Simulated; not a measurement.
# ErP, PBE: a self-consistent calculation at fixed positions

Program: an electronic-structure code (development build), plane waves with its own PAW datasets. The cell is a known structure type with other elements put in, at an estimated volume. It was generated, and needn't be a real material.

## Input

Lengths are in Å, energies in eV and positions fractional. Keys for the starting density, mixing and convergence are left out.

```yaml
crystal:
  lattice:
    - [0.0, 2.79550729, 2.79550729]
    - [2.79550729, 0.0, 2.79550729]
    - [2.79550729, 2.79550729, 0.0]
  symmetry: { detect: false, time_reversal: true }
  atoms:
    - { symbol: Er, position: [0.0, 0.0, 0.0], spin: 3.0 }
    - { symbol: P, position: [0.5, 0.5, 0.5] }
kpoints:
  mp_grid: { grid: [6, 6, 6], shift: [0.0, 0.0, 0.0] }
magnetization:
  spin_polarized: true
scf:
  occupations: { method: fermi_dirac, width: 0.0936 }
hamiltonian:
  pseudopotentials: { kind: paw }
  xc: pbe
basis:
  ecutwfc: 420
```

## Result

- Free energy: -12845.7844 eV per cell, -6422.8922 eV per atom (its zero depends on the PAW datasets)
- Energy extrapolated to zero smearing: -12845.7468 eV per cell
- Valence electrons: 27
- k-points at the start of the run: 112
- Spin: collinear
- Total spin moment of the cell: about 2.8 μB

Electrons near each atom are the smooth valence density's integral over a sphere (radii in Å: Er 1.40, P 1.39). The spheres may overlap, only waves up to 11 Å⁻¹ are summed, and the values aren't ionic charges. The spin moments are the program's own, from other spheres that don't overlap.

| Atom | Electrons | Spin moment, μB |
|---|---|---|
| Er 1 | 19.93 | 2.74 |
| P 2 | 4.64 | 0.01 |

Long-wave Fourier components of the smooth valence density, as its integral over the cell times exp(-iG·r), in electrons:

| h k l | d, Å | Re | Im |
|---|---|---|---|
| 0 0 1 | 3.228 | 13.0 | 0.00 |
| 0 1 0 | 3.228 | 13.0 | 0.00 |
| 1 0 0 | 3.228 | 12.9 | 0.00 |
| 1 1 1 | 3.228 | 12.9 | 0.00 |
| 0 1 1 | 2.796 | 15.3 | 0.00 |
| 1 0 1 | 2.796 | 15.3 | 0.00 |
| 1 1 0 | 2.796 | 15.3 | 0.00 |
| 0 1 -1 | 1.977 | 10.3 | 0.00 |
| 1 0 -1 | 1.977 | 10.3 | 0.00 |
| 1 1 2 | 1.977 | 10.3 | 0.00 |
| 1 2 1 | 1.977 | 10.3 | 0.00 |
| 1 -1 0 | 1.977 | 10.3 | 0.00 |
| 2 1 1 | 1.977 | 10.3 | 0.00 |
| 0 1 2 | 1.686 | 8.20 | 0.00 |

This state isn't known to be the ground state. An open f shell has many self-consistent states, and a run often ends in a higher one.
